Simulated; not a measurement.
# Fe2P2, r2SCAN +U: a self-consistent calculation at fixed positions

Program: an electronic-structure code (development build), plane waves with its own PAW datasets. The cell is a known structure type with other elements put in, at an estimated volume. It was generated, and needn't be a real material.

## Input

Lengths are in Å, energies in eV and positions fractional. Keys for the starting density, mixing and convergence are left out.

```yaml
crystal:
  lattice:
    - [5.04488143, 2.52244071, 2.52244071]
    - [2.52244071, 5.04488143, 2.52244071]
    - [2.52244071, 2.52244071, 5.04488143]
  atoms:
    - { symbol: Fe, position: [0.0, 0.0, 0.0], spin: 4.0 }
    - { symbol: Fe, position: [0.5, 0.5, 0.5], spin: -4.0 }
    - { symbol: P, position: [0.25, 0.25, 0.25] }
    - { symbol: P, position: [0.75, 0.75, 0.75] }
kpoints:
  mp_grid: { grid: [6, 6, 6], shift: [0.0, 0.0, 0.0] }
magnetization:
  spin_polarized: true
scf:
  occupations: { method: gaussian, width: 0.013 }
hamiltonian:
  pseudopotentials: { kind: paw }
  xc: r2scan
  hubbard:
    sites: [{ species: Fe, l: d, u_eff: 2.17 }]
    projectors: all-electron-ortho-atomic
basis:
  ecutwfc: 500
```

## Result

- Free energy: -10487.6829 eV per cell, -2621.9207 eV per atom (its zero depends on the PAW datasets)
- Energy extrapolated to zero smearing: -10487.6828 eV per cell
- Valence electrons: 42
- k-points at the start of the run: 112 (the crystal's symmetry wasn't imposed)
- Spin: collinear
- Total spin moment of the cell: about 0.0 μB

Electrons near each atom are the smooth valence density's integral over a sphere (radii in Å: Fe 1.40, P 1.39). The spheres may overlap, only waves up to 11 Å⁻¹ are summed, and the values aren't ionic charges. The spin moments are the program's own, from other spheres that don't overlap.

| Atom | Electrons | Spin moment, μB |
|---|---|---|
| Fe 1 | 15.29 | 3.44 |
| Fe 2 | 15.29 | -3.44 |
| P 3 | 4.66 | 0.00 |
| P 4 | 4.66 | 0.00 |

Long-wave Fourier components of the smooth valence density, as its integral over the cell times exp(-iG·r), in electrons:

| h k l | d, Å | Re | Im |
|---|---|---|---|
| 0 1 1 | 2.913 | 18.9 | 0.00 |
| 1 0 1 | 2.913 | 18.9 | 0.00 |
| 1 1 0 | 2.913 | 18.9 | 0.00 |
| 2 2 2 | 2.913 | 18.9 | 0.00 |
| 1 1 2 | 2.522 | 22.5 | 0.00 |
| 1 2 1 | 2.522 | 22.5 | 0.00 |
| 2 1 1 | 2.522 | 22.5 | 0.00 |
| 0 1 -1 | 1.784 | 14.9 | 0.00 |
| 1 0 -1 | 1.784 | 15.0 | 0.00 |
| 1 -1 0 | 1.784 | 14.9 | 0.00 |
| 3 2 3 | 1.784 | 14.9 | 0.00 |
| 2 3 3 | 1.784 | 14.9 | 0.00 |
| 3 3 2 | 1.784 | 14.9 | 0.00 |
| 0 0 2 | 1.521 | 12.7 | 0.00 |

This state isn't known to be the ground state.
